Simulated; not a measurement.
# Co3S2Sn2, LDA with spin-orbit coupling: a self-consistent calculation at fixed positions

Program: an electronic-structure code (development build), plane waves with its own PAW datasets. The cell matches entry 1528948 of the Crystallography Open Database, at 1.026 times its volume per atom.

## Input

Lengths are in Å, energies in eV and positions fractional. Keys for the starting density, mixing and convergence are left out.

```yaml
crystal:
  lattice:
    - [2.701685, 4.679451, 0.0]
    - [-2.701685, 4.679451, 0.0]
    - [0.0, -3.11963, 4.413347]
  atoms:
    - { symbol: Co, position: [0.0, 0.0, 0.5], spin: 3, spin_axis: [0.0, -0.57722, 0.81659] }
    - { symbol: Co, position: [0.5, 0.0, 0.5], spin: 3, spin_axis: [0.0, -0.57722, 0.81659] }
    - { symbol: Co, position: [0.0, 0.5, 0.5], spin: 3, spin_axis: [0.0, -0.57722, 0.81659] }
    - { symbol: S, position: [0.283, 0.283, 0.849] }
    - { symbol: S, position: [0.717, 0.717, 0.151] }
    - { symbol: Sn, position: [0.5, 0.5, 0.5] }
    - { symbol: Sn, position: [0.0, 0.0, 0.0] }
kpoints:
  mp_grid: { grid: [4, 4, 4], shift: [0.0, 0.0, 0.0] }
magnetization:
  noncollinear: true
  spin_orbit: true
scf:
  occupations: { method: fermi_dirac, width: 0.0563 }
hamiltonian:
  pseudopotentials: { kind: paw_fr }
  xc: lda
basis:
  ecutwfc: 420
```

## Result

- Free energy: -28694.2394 eV per cell, -4099.1771 eV per atom (its zero depends on the PAW datasets)
- Energy extrapolated to zero smearing: -28694.2100 eV per cell
- Valence electrons: 91
- k-points at the start of the run: 24
- Spin: spinor wavefunctions
- Total spin moment of the cell: about (0.0, -0.3, 0.3) μB

Electrons near each atom are the smooth valence density's integral over a sphere (radii in Å: Co 1.39, S 1.32, Sn 1.40). The spheres may overlap, only waves up to 11 Å⁻¹ are summed, and the values aren't ionic charges. The spin moments are the program's own, under a smooth weight round each atom that overlaps its neighbours', so an atom can show some of a neighbour's spin and they needn't add up to the total.

| Atom | Electrons | Spin moment (x, y, z), μB |
|---|---|---|
| Co 1 | 17.12 | 0.00, -0.09, 0.10 |
| Co 2 | 17.12 | 0.00, -0.10, 0.10 |
| Co 3 | 17.12 | 0.00, -0.10, 0.10 |
| S 4 | 5.52 | 0.00, -0.01, 0.01 |
| S 5 | 5.52 | 0.00, -0.01, 0.01 |
| Sn 6 | 12.34 | 0.00, 0.00, 0.00 |
| Sn 7 | 12.31 | 0.00, 0.00, 0.00 |

Long-wave Fourier components of the smooth valence density, as its integral over the cell times exp(-iG·r), in electrons:

| h k l | d, Å | Re | Im |
|---|---|---|---|
| 0 0 1 | 4.413 | -39.3 | 0.00 |
| 0 1 0 | 4.412 | 13.0 | 0.00 |
| 1 0 0 | 4.412 | 13.0 | 0.00 |
| 1 1 -1 | 4.412 | 13.0 | 0.00 |
| 1 1 0 | 3.821 | -1.09 | 0.00 |
| 0 1 -1 | 3.821 | -1.09 | 0.00 |
| 1 0 -1 | 3.821 | -1.09 | 0.00 |
| 0 1 1 | 2.702 | 5.68 | 0.00 |
| 1 0 1 | 2.702 | 5.68 | 0.00 |
| 1 1 -2 | 2.702 | 5.68 | 0.00 |
| 1 -1 0 | 2.702 | 6.97 | 0.00 |
| 1 2 -1 | 2.702 | 6.97 | 0.00 |
| 2 1 -1 | 2.702 | 6.97 | 0.00 |
| 1 1 1 | 2.305 | 8.13 | 0.00 |

This state isn't known to be the ground state.
